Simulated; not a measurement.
# C8Sc6Ir2, PBEsol: a self-consistent calculation at fixed positions

Program: an electronic-structure code (development build), plane waves with its own PAW datasets. The cell is strained, with displaced atoms. It was generated, and needn't be a real material.

## Input

Lengths are in Å, energies in eV and positions fractional. Keys for the starting density, mixing and convergence are left out.

```yaml
crystal:
  lattice:
    - [5.683617, 0.0049, 0.00504]
    - [2.836453, -6.182318, -0.002528]
    - [1.49962, -0.003156, -5.481087]
  atoms:
    - { symbol: C, position: [0.294755, 0.262776, 0.893474] }
    - { symbol: C, position: [0.446403, 0.250884, 0.070099] }
    - { symbol: C, position: [0.680354, 0.744424, 0.098793] }
    - { symbol: C, position: [0.546493, 0.754575, 0.927838] }
    - { symbol: C, position: [0.073999, 0.720845, 0.395121] }
    - { symbol: C, position: [0.216359, 0.753801, 0.613907] }
    - { symbol: C, position: [0.964549, 0.260798, 0.578174] }
    - { symbol: C, position: [0.790224, 0.282557, 0.405991] }
    - { symbol: Sc, position: [0.188146, 0.629007, 0.00549] }
    - { symbol: Sc, position: [0.811898, 0.377535, 0.97998] }
    - { symbol: Sc, position: [0.267768, 0.40443, 0.514094] }
    - { symbol: Sc, position: [0.715268, 0.638075, 0.492052] }
    - { symbol: Sc, position: [0.749488, 0.018117, 0.783144] }
    - { symbol: Sc, position: [0.256053, 0.977487, 0.243511] }
    - { symbol: Ir, position: [0.240727, 0.983635, 0.744465] }
    - { symbol: Ir, position: [0.717765, 0.00234, 0.280933] }
kpoints:
  mp_grid: { grid: [4, 3, 4], shift: [0.0, 0.5, 0.0] }
magnetization:
  spin_polarized: false
scf:
  occupations: { method: fermi_dirac }
  lower_state_search: "off"
hamiltonian:
  pseudopotentials: { kind: paw }
  xc: pbesol
basis:
  ecutwfc: 420
```

## Result

- Free energy: -38245.6488 eV per cell, -2390.3530 eV per atom (its zero depends on the PAW datasets)
- Energy extrapolated to zero smearing: -38245.5627 eV per cell
- Valence electrons: 132
- k-points at the start of the run: 26
- Spin: not polarised

Electrons near each atom are the smooth valence density's integral over a sphere (radii in Å: C 1.06, Sc 1.40, Ir 1.40). The spheres may overlap, only waves up to 11 Å⁻¹ are summed, and the values aren't ionic charges.

| Atom | Electrons |
|---|---|
| C 1 | 4.01 |
| C 2 | 4.04 |
| C 3 | 4.22 |
| C 4 | 4.23 |
| C 5 | 3.87 |
| C 6 | 4.02 |
| C 7 | 4.00 |
| C 8 | 3.83 |
| Sc 9 | 9.90 |
| Sc 10 | 9.78 |
| Sc 11 | 9.96 |
| Sc 12 | 9.95 |
| Sc 13 | 9.93 |
| Sc 14 | 9.95 |
| Ir 15 | 16.50 |
| Ir 16 | 16.13 |

Long-wave Fourier components of the smooth valence density, as its integral over the cell times exp(-iG·r), in electrons:

| h k l | d, Å | Re | Im |
|---|---|---|---|
| 0 1 0 | 6.185 | 19.3 | 3.75 |
| 0 0 1 | 5.482 | -0.59 | 1.22 |
| 1 0 0 | 5.017 | 0.52 | -1.56 |
| 1 1 0 | 5.009 | -1.54 | -0.68 |
| 1 0 1 | 4.243 | 10.7 | 3.28 |
| 1 1 1 | 4.242 | 16.4 | 3.91 |
| 0 1 1 | 4.106 | 3.33 | -1.20 |
| 0 1 -1 | 4.099 | -2.30 | -0.65 |
| 1 0 -1 | 3.325 | -14.9 | -3.58 |
| 1 1 -1 | 3.321 | -7.03 | -4.46 |
| 1 -1 0 | 3.299 | -7.94 | 2.10 |
| 1 2 0 | 3.292 | 4.46 | -1.44 |
| 0 2 0 | 3.092 | 15.3 | 2.68 |
| 1 -1 1 | 3.046 | -7.20 | -0.18 |

This state isn't known to be the ground state.
